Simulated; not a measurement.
# SnRh, a composed functional: a self-consistent calculation at fixed positions

Program: an electronic-structure code (development build), plane waves with its own PAW datasets. The cell is a known structure type with other elements put in, then strained and with its atoms displaced. It was generated, and needn't be a real material.

## Input

Lengths are in Å, energies in eV and positions fractional. Keys for the starting density, mixing and convergence are left out.

```yaml
crystal:
  lattice:
    - [3.363007, -0.139927, 0.084269]
    - [-0.139927, 3.195012, -0.007855]
    - [0.084269, -0.007855, 3.378578]
  atoms:
    - { symbol: Sn, position: [0.959261, 0.024088, 0.952485] }
    - { symbol: Rh, position: [0.363133, 0.381315, 0.503695] }
kpoints:
  mp_grid: { grid: [5, 6, 5], shift: [0.0, 0.5, 0.0] }
magnetization:
  spin_polarized: false
scf:
  occupations: { method: fermi_dirac }
  lower_state_search: "off"
hamiltonian:
  pseudopotentials: { kind: paw }
  xc:
    exchange: { pbe: { weight: 1.0, kappa: 0.514, mu: 0.1159 } }
    correlation: pbe
basis:
  ecutwfc: 420
```

## Result

- Free energy: -12252.0978 eV per cell, -6126.0489 eV per atom (its zero depends on the PAW datasets)
- Energy extrapolated to zero smearing: -12252.0707 eV per cell
- Valence electrons: 31
- k-points at the start of the run: 75
- Spin: not polarised

Electrons near each atom are the smooth valence density's integral over a sphere (radii in Å: Sn 1.40, Rh 1.40). The spheres may overlap, only waves up to 11 Å⁻¹ are summed, and the values aren't ionic charges.

| Atom | Electrons |
|---|---|
| Sn 1 | 12.58 |
| Rh 2 | 16.47 |

Long-wave Fourier components of the smooth valence density, as the integral over the cell of the density times exp(-iG·r), in electrons:

| h k l | d, Å | Re | Im |
|---|---|---|---|
| 0 0 1 | 3.375 | -3.24 | 2.93 |
| 1 0 0 | 3.351 | 1.00 | -6.67 |
| 0 1 0 | 3.186 | 0.20 | -9.01 |
| 1 0 1 | 2.439 | 11.4 | 9.95 |
| 1 -1 0 | 2.414 | 14.6 | 3.59 |
| 1 0 -1 | 2.321 | 11.4 | 6.07 |
| 0 1 -1 | 2.319 | 11.5 | 3.01 |
| 0 1 1 | 2.315 | 12.3 | 6.33 |
| 1 1 0 | 2.217 | 5.54 | 8.32 |
| 1 -1 1 | 1.999 | -2.67 | 2.80 |
| 1 -1 -1 | 1.930 | -1.31 | -0.34 |
| 1 1 1 | 1.881 | 4.50 | -4.16 |
| 1 1 -1 | 1.826 | 4.84 | -6.58 |
| 0 0 2 | 1.688 | 8.26 | 2.04 |

This state isn't known to be the ground state.
